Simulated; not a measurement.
# Na6Sn2Zn, r2SCAN: a self-consistent calculation at fixed positions

Program: an electronic-structure code (development build), plane waves with its own PAW datasets. The cell is a crystal's, with a point defect. It was generated, and needn't be a real material.

## Input

Lengths are in Å, energies in eV and positions fractional. Keys for the starting density, mixing and convergence are left out.

```yaml
crystal:
  lattice:
    - [-0.243564, 5.62964, 0.145335]
    - [5.268249, -3.039035, -0.208631]
    - [1.584736, -0.30312, -9.465508]
  atoms:
    - { symbol: Na, position: [0.133305, 0.282573, 0.75496] }
    - { symbol: Sn, position: [0.860338, 0.708364, 0.248442] }
    - { symbol: Zn, position: [0.002668, 0.002361, 0.997204] }
    - { symbol: Na, position: [0.481818, 0.948364, 0.7214] }
    - { symbol: Na, position: [0.519917, 0.051467, 0.274065] }
    - { symbol: Na, position: [0.284385, 0.579601, 0.067908] }
    - { symbol: Sn, position: [0.698702, 0.412941, 0.925593] }
    - { symbol: Na, position: [0.166091, 0.33749, 0.411939] }
    - { symbol: Na, position: [0.82172, 0.651106, 0.589439] }
kpoints:
  mp_grid: { grid: [4, 4, 2], shift: [0.0, 0.0, 0.5] }
magnetization:
  spin_polarized: false
scf:
  occupations: { method: cold, width: 0.0398 }
  lower_state_search: "off"
hamiltonian:
  pseudopotentials: { kind: paw }
  xc: r2scan
basis:
  ecutwfc: 500
```

## Result

- Free energy: -24334.4893 eV per cell, -2703.8321 eV per atom (its zero depends on the PAW datasets)
- Energy extrapolated to zero smearing: -24334.4898 eV per cell
- Valence electrons: 94
- k-points at the start of the run: 16
- Spin: not polarised

Electrons near each atom are the smooth valence density's integral over a sphere (radii in Å: Na 1.40, Sn 1.40, Zn 1.40). The spheres may overlap, only waves up to 11 Å⁻¹ are summed, and the values aren't ionic charges.

| Atom | Electrons |
|---|---|
| Na 1 | 8.35 |
| Sn 2 | 12.22 |
| Zn 3 | 11.05 |
| Na 4 | 8.20 |
| Na 5 | 8.21 |
| Na 6 | 8.23 |
| Sn 7 | 12.11 |
| Na 8 | 8.20 |
| Na 9 | 8.23 |

Long-wave Fourier components of the smooth valence density, as its integral over the cell times exp(-iG·r), in electrons:

| h k l | d, Å | Re | Im |
|---|---|---|---|
| 0 0 1 | 9.412 | 14.1 | -2.01 |
| 1 -1 0 | 5.069 | 9.07 | -6.53 |
| 0 1 0 | 5.042 | -4.51 | 0.69 |
| 0 1 1 | 4.839 | 11.3 | -2.26 |
| 1 0 0 | 4.750 | 9.27 | 5.98 |
| 1 -1 -1 | 4.745 | 5.82 | -1.14 |
| 0 0 2 | 4.706 | -4.70 | 3.30 |
| 1 0 1 | 4.324 | 3.10 | -0.78 |
| 1 -1 1 | 4.226 | -0.54 | -3.98 |
| 1 0 -1 | 4.162 | 1.38 | 4.07 |
| 0 1 -1 | 4.133 | -9.32 | -1.41 |
| 0 1 2 | 3.816 | 7.53 | -5.19 |
| 1 -1 -2 | 3.714 | 11.3 | 0.52 |
| 1 0 2 | 3.425 | 10.8 | -1.32 |

This state isn't known to be the ground state.
